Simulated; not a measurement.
# S4I4, HSE06: a self-consistent calculation at fixed positions

Program: an electronic-structure code (development build), plane waves with its own PAW datasets. The cell is a known structure type with other elements put in, then strained and with its atoms displaced. It was generated, and needn't be a real material.

## Input

Lengths are in Å, energies in eV and positions fractional. Keys for the starting density, mixing and convergence are left out.

```yaml
crystal:
  lattice:
    - [4.436416, 0.002743, 0.038582]
    - [0.002743, 4.446033, -0.017349]
    - [0.121779, -0.054758, 14.048006]
  atoms:
    - { symbol: S, position: [0.982993, 0.024804, 0.011816] }
    - { symbol: S, position: [0.530123, 0.975283, 0.50236] }
    - { symbol: S, position: [0.47519, 0.495115, 0.003153] }
    - { symbol: S, position: [0.026924, 0.551198, 0.494891] }
    - { symbol: I, position: [0.252781, 0.235449, 0.154619] }
    - { symbol: I, position: [0.287804, 0.222008, 0.645816] }
    - { symbol: I, position: [0.747327, 0.765961, 0.347077] }
    - { symbol: I, position: [0.733856, 0.786991, 0.860835] }
kpoints:
  mp_grid: { grid: [2, 2, 1], shift: [0, 0, 0] }
magnetization:
  spin_polarized: false
scf:
  occupations: { method: fermi_dirac }
hamiltonian:
  pseudopotentials: { kind: paw }
  xc: hse06
total_charge: 1
basis:
  ecutwfc: 420
```

## Result

The hybrid ran on the mesh above. Its free energy and density were then corrected to a 4×4×2 mesh, by adding the change that a PBE run showed between the two meshes.

- Free energy: -33677.6198 eV per cell, -4209.7025 eV per atom (its zero depends on the PAW datasets)
- Valence electrons: 91
- k-points at the start of the run: 4
- Spin: not polarised

Electrons near each atom are the smooth valence density's integral over a sphere (radii in Å: S 1.32, I 1.40). The spheres may overlap, only waves up to 11 Å⁻¹ are summed, and the values aren't ionic charges.

| Atom | Electrons |
|---|---|
| S 1 | 4.90 |
| S 2 | 4.95 |
| S 3 | 4.87 |
| S 4 | 4.81 |
| I 5 | 14.99 |
| I 6 | 14.96 |
| I 7 | 14.96 |
| I 8 | 14.96 |

Long-wave Fourier components of the smooth valence density, as its integral over the cell times exp(-iG·r), in electrons:

| h k l | d, Å | Re | Im |
|---|---|---|---|
| 0 0 1 | 14.046 | 0.40 | -2.02 |
| 0 0 2 | 7.023 | 2.95 | -0.40 |
| 0 0 3 | 4.682 | 0.55 | 3.93 |
| 0 1 0 | 4.446 | 7.81 | 0.94 |
| 1 0 0 | 4.436 | -4.75 | 0.20 |
| 1 0 1 | 4.251 | 0.99 | -2.49 |
| 0 1 -1 | 4.248 | -0.04 | -3.29 |
| 0 1 1 | 4.229 | 0.58 | 0.69 |
| 1 0 -1 | 4.209 | 0.98 | 4.28 |
| 1 0 2 | 3.780 | -43.8 | 2.50 |
| 0 1 -2 | 3.770 | 43.0 | 2.09 |
| 0 1 2 | 3.743 | -46.3 | 2.26 |
| 1 0 -2 | 3.721 | 45.4 | -0.44 |
| 0 0 4 | 3.511 | -25.4 | 1.15 |

This state isn't known to be the ground state.
